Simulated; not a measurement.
# Tb4Se3N2, PBE: a self-consistent calculation at fixed positions

Program: an electronic-structure code (development build), plane waves with its own PAW datasets. The cell is strained, with displaced atoms. It was generated, and needn't be a real material.

## Input

Lengths are in Å, energies in eV and positions fractional. Keys for the starting density, mixing and convergence are left out.

```yaml
crystal:
  lattice:
    - [0.000362, 3.930405, -0.002596]
    - [6.642126, -1.964591, 0.014701]
    - [0.017216, 1.970394, -7.832523]
  atoms:
    - { symbol: Tb, position: [0.118198, 0.872013, 0.639497] }
    - { symbol: Tb, position: [0.890598, 0.135043, 0.3639] }
    - { symbol: Se, position: [0.032062, 0.005238, 0.999127] }
    - { symbol: "N", position: [0.296116, 0.942118, 0.36592] }
    - { symbol: "N", position: [0.717467, 0.056096, 0.642101] }
    - { symbol: Se, position: [0.404028, 0.544339, 0.761839] }
    - { symbol: Se, position: [0.577314, 0.424689, 0.234972] }
    - { symbol: Tb, position: [0.299677, 0.732896, 0.147833] }
    - { symbol: Tb, position: [0.718188, 0.269925, 0.84422] }
kpoints:
  mp_grid: { grid: [5, 3, 3], shift: [0.5, 0.5, 0.0] }
magnetization:
  spin_polarized: false
scf:
  occupations: { method: fermi_dirac }
  lower_state_search: "off"
hamiltonian:
  pseudopotentials: { kind: paw }
  xc: pbe
basis:
  ecutwfc: 420
```

## Result

- Free energy: -56944.5696 eV per cell, -6327.1744 eV per atom (its zero depends on the PAW datasets)
- Energy extrapolated to zero smearing: -56943.0759 eV per cell
- Valence electrons: 134
- k-points at the start of the run: 23
- Spin: not polarised

Electrons near each atom are the smooth valence density's integral over a sphere (radii in Å: Tb 1.40, Se 1.40, N 1.02). The spheres may overlap, only waves up to 11 Å⁻¹ are summed, and the values aren't ionic charges.

| Atom | Electrons |
|---|---|
| Tb 1 | 17.02 |
| Tb 2 | 16.98 |
| Se 3 | 15.15 |
| N 4 | 4.84 |
| N 5 | 4.87 |
| Se 6 | 15.10 |
| Se 7 | 15.08 |
| Tb 8 | 16.90 |
| Tb 9 | 17.02 |

Long-wave Fourier components of the smooth valence density, as its integral over the cell times exp(-iG·r), in electrons:

| h k l | d, Å | Re | Im |
|---|---|---|---|
| 0 0 1 | 7.831 | 8.93 | 1.01 |
| 0 1 0 | 6.642 | 15.2 | -3.58 |
| 0 1 1 | 5.066 | -9.43 | -0.27 |
| 0 1 -1 | 5.065 | -9.53 | 0.78 |
| 0 0 2 | 3.916 | -27.2 | -0.62 |
| 1 0 1 | 3.666 | -6.34 | -0.56 |
| 1 -1 1 | 3.665 | 5.02 | -1.50 |
| 1 0 0 | 3.663 | 2.32 | -3.79 |
| 1 -1 0 | 3.663 | -1.53 | -1.25 |
| 0 1 2 | 3.373 | 68.0 | 2.61 |
| 0 1 -2 | 3.373 | -7.54 | 2.73 |
| 0 2 0 | 3.321 | 7.80 | 3.14 |
| 1 0 2 | 3.058 | 0.75 | -0.14 |
| 0 2 1 | 3.058 | -7.22 | 3.49 |

This state isn't known to be the ground state.
